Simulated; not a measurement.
# Ba2CaTeO6, a composed functional: a self-consistent calculation at fixed positions

Program: an electronic-structure code (development build), plane waves with its own PAW datasets. The cell is a slab in vacuum. It was generated, and needn't be a real material.

## Input

Lengths are in Å, energies in eV and positions fractional. Keys for the starting density, mixing and convergence are left out.

```yaml
crystal:
  lattice:
    - [5.752772, 0.0, 0.0]
    - [3.047292, -5.028169, 0.0]
    - [0.0, 0.0, 16.35012]
  atoms:
    - { symbol: Ba, position: [0.368166, 0.375834, 0.109004] }
    - { symbol: Ba, position: [0.029591, 0.034839, 0.261701] }
    - { symbol: Ca, position: [0.039497, 0.030184, 0.037938] }
    - { symbol: Te, position: [0.711293, 0.707086, 0.185882] }
    - { symbol: O, position: [0.403915, 0.854132, 0.116225] }
    - { symbol: O, position: [0.865765, 0.393855, 0.117402] }
    - { symbol: O, position: [0.016152, 0.542199, 0.253167] }
    - { symbol: O, position: [0.54936, 0.005555, 0.252901] }
    - { symbol: O, position: [0.557371, 0.564933, 0.252578] }
    - { symbol: O, position: [0.867609, 0.841232, 0.117593] }
kpoints:
  mp_grid: { grid: [4, 4, 1], shift: [0.5, 0.0, 0.0] }
magnetization:
  spin_polarized: false
scf:
  occupations: { method: gaussian, width: 0.0692 }
  lower_state_search: "off"
hamiltonian:
  pseudopotentials: { kind: paw }
  xc:
    exchange: { pbe: { weight: 1.0, kappa: 0.543, mu: 0.168 } }
    correlation: lda
basis:
  ecutwfc: 420
```

## Result

- Free energy: -24147.7964 eV per cell, -2414.7796 eV per atom (its zero depends on the PAW datasets)
- Energy extrapolated to zero smearing: -24147.7877 eV per cell
- Valence electrons: 82
- k-points at the start of the run: 8
- Spin: not polarised

Electrons near each atom are the smooth valence density's integral over a sphere (radii in Å: Ba 1.40, Ca 1.40, Te 1.40, O 0.95). The spheres may overlap, only waves up to 11 Å⁻¹ are summed, and the values aren't ionic charges.

| Atom | Electrons |
|---|---|
| Ba 1 | 7.37 |
| Ba 2 | 7.33 |
| Ca 3 | 8.63 |
| Te 4 | 15.95 |
| O 5 | 5.78 |
| O 6 | 5.75 |
| O 7 | 5.71 |
| O 8 | 5.72 |
| O 9 | 5.72 |
| O 10 | 5.82 |

Long-wave Fourier components of the smooth valence density, as its integral over the cell times exp(-iG·r), in electrons:

| h k l | d, Å | Re | Im |
|---|---|---|---|
| 0 0 1 | 16.350 | 35.0 | -62.4 |
| 0 0 2 | 8.175 | -24.9 | -38.5 |
| 0 0 3 | 5.450 | -16.9 | 3.14 |
| 1 1 0 | 5.066 | -6.95 | -11.2 |
| 0 1 0 | 5.028 | 2.82 | 13.9 |
| 1 0 0 | 4.920 | 4.04 | 12.6 |
| 1 1 1 | 4.839 | -8.07 | 5.63 |
| 1 1 -1 | 4.839 | 9.03 | -15.3 |
| 0 1 1 | 4.806 | 17.2 | 5.73 |
| 0 1 -1 | 4.806 | -9.90 | 2.50 |
| 1 0 1 | 4.711 | 17.3 | 3.82 |
| 1 0 -1 | 4.711 | -8.42 | 2.50 |
| 1 1 2 | 4.306 | 8.23 | 10.6 |
| 1 1 -2 | 4.306 | 18.8 | -2.97 |

This state isn't known to be the ground state.
